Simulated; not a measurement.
# RuS3Ca2, r2SCAN with spin-orbit coupling: a self-consistent calculation at fixed positions

Program: an electronic-structure code (development build), plane waves with its own PAW datasets. The cell is a known structure type with other elements put in, at an estimated volume. It was generated, and needn't be a real material.

## Input

Lengths are in Å, energies in eV and positions fractional. Keys for the starting density, mixing and convergence are left out.

```yaml
crystal:
  lattice:
    - [2.768568, 2.610664, 0.0]
    - [2.768568, -2.610664, 0.0]
    - [1.758736, 0.0, -12.295985]
  atoms:
    - { symbol: Ru, position: [0.702, 0.702, 0.495], spin: 2, spin_axis: [0.14159, 0.0, -0.98993] }
    - { symbol: S, position: [0.183, 0.183, 0.503] }
    - { symbol: S, position: [0.837, 0.837, 0.323] }
    - { symbol: Ca, position: [0.312, 0.312, 0.273] }
    - { symbol: Ca, position: [0.182, 0.182, 0.719] }
    - { symbol: S, position: [0.718, 0.718, 0.662] }
kpoints:
  mp_grid: { grid: [5, 5, 2], shift: [0.0, 0.0, 0.0] }
magnetization:
  noncollinear: true
  spin_orbit: true
scf:
  occupations: { method: methfessel_paxton, width: 0.0955 }
hamiltonian:
  pseudopotentials: { kind: paw_fr }
  xc: r2scan
basis:
  ecutwfc: 500
```

## Result

- Free energy: -12248.3708 eV per cell, -2041.3951 eV per atom (its zero depends on the PAW datasets)
- Energy extrapolated to zero smearing: -12248.3706 eV per cell
- Valence electrons: 54
- k-points at the start of the run: 30
- Spin: spinor wavefunctions
- Total spin moment of the cell: about (0.1, 0.0, -0.8) μB

Electrons near each atom are the smooth valence density's integral over a sphere (radii in Å: Ru 1.40, S 1.32, Ca 1.40). The spheres may overlap, only waves up to 11 Å⁻¹ are summed, and the values aren't ionic charges. The spin moments are the program's own, under a smooth weight round each atom that overlaps its neighbours', so an atom can show some of a neighbour's spin and they needn't add up to the total.

| Atom | Electrons | Spin moment (x, y, z), μB |
|---|---|---|
| Ru 1 | 15.41 | 0.08, 0.00, -0.58 |
| S 2 | 5.34 | 0.00, 0.00, 0.02 |
| S 3 | 5.68 | 0.01, 0.00, -0.06 |
| Ca 4 | 8.52 | 0.00, 0.00, -0.01 |
| Ca 5 | 8.52 | 0.00, 0.00, -0.01 |
| S 6 | 5.76 | 0.01, 0.00, -0.08 |

Long-wave Fourier components of the smooth valence density, as its integral over the cell times exp(-iG·r), in electrons:

| h k l | d, Å | Re | Im |
|---|---|---|---|
| 0 0 1 | 12.296 | -30.1 | -0.72 |
| 0 0 2 | 6.148 | -2.08 | -0.60 |
| 0 0 3 | 4.099 | -0.78 | 0.77 |
| 0 1 0 | 3.781 | -0.51 | 2.33 |
| 1 0 0 | 3.781 | -0.51 | 2.33 |
| 0 1 1 | 3.717 | 1.31 | -5.80 |
| 1 0 1 | 3.717 | 1.31 | -5.80 |
| 0 1 -1 | 3.518 | 1.26 | -11.1 |
| 1 0 -1 | 3.518 | 1.26 | -11.1 |
| 0 1 2 | 3.371 | -3.31 | 14.6 |
| 1 0 2 | 3.371 | -3.31 | 14.6 |
| 0 1 -2 | 3.089 | -1.99 | 14.2 |
| 1 0 -2 | 3.089 | -1.99 | 14.2 |
| 0 0 4 | 3.074 | 19.2 | 1.52 |

This state isn't known to be the ground state.
